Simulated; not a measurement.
# Si, PBE: a self-consistent calculation at fixed positions

Program: an electronic-structure code (development build), plane waves with its own PAW datasets. The system is an isolated atom, molecule or cluster in a periodic box.

## Input

Lengths are in Å, energies in eV and positions fractional. Keys for the starting density, mixing and convergence are left out.

```yaml
crystal:
  lattice:
    - [5.380523, 0.0, 0.0]
    - [0.0, 9.701525, 0.0]
    - [0.0, 0.0, 5.960049]
  atoms:
    - { symbol: Si, position: [0.911469, 0.564276, 0.45824] }
kpoints:
  mp_grid: { grid: [1, 1, 1], shift: [0.0, 0.0, 0.0] }
magnetization:
  spin_polarized: false
scf:
  occupations: { method: fermi_dirac }
  lower_state_search: "off"
hamiltonian:
  pseudopotentials: { kind: paw }
  xc: pbe
basis:
  ecutwfc: 420
```

## Result

- Free energy: -630.6875 eV per cell, -630.6875 eV per atom (its zero depends on the PAW datasets)
- Energy extrapolated to zero smearing: -630.5127 eV per cell
- Valence electrons: 4
- k-points at the start of the run: 1
- Spin: not polarised

Electrons near each atom are the smooth valence density's integral over a sphere (radii in Å: Si 1.40). The spheres may overlap, only waves up to 11 Å⁻¹ are summed, and the values aren't ionic charges.

| Atom | Electrons |
|---|---|
| Si 1 | 2.54 |

Long-wave Fourier components of the smooth valence density, as its integral over the cell times exp(-iG·r), in electrons:

| h k l | d, Å | Re | Im |
|---|---|---|---|
| 0 1 0 | 9.701 | -3.12 | 1.33 |
| 0 0 1 | 5.960 | -2.68 | -0.72 |
| 1 0 0 | 5.380 | 2.26 | 1.41 |
| 0 1 1 | 5.078 | 2.36 | -0.34 |
| 0 1 -1 | 5.078 | 1.87 | -1.47 |
| 0 2 0 | 4.851 | 1.46 | -1.52 |
| 1 1 0 | 4.705 | -2.26 | -0.35 |
| 1 -1 0 | 4.705 | -1.31 | -1.88 |
| 1 0 1 | 3.994 | -1.29 | -1.38 |
| 1 0 -1 | 3.994 | -1.81 | -0.55 |
| 0 2 1 | 3.762 | -1.29 | 0.78 |
| 0 2 -1 | 3.762 | -0.72 | 1.32 |
| 1 1 1 | 3.693 | 1.49 | 0.66 |
| 1 1 -1 | 3.693 | 1.62 | -0.18 |

This state isn't known to be the ground state.
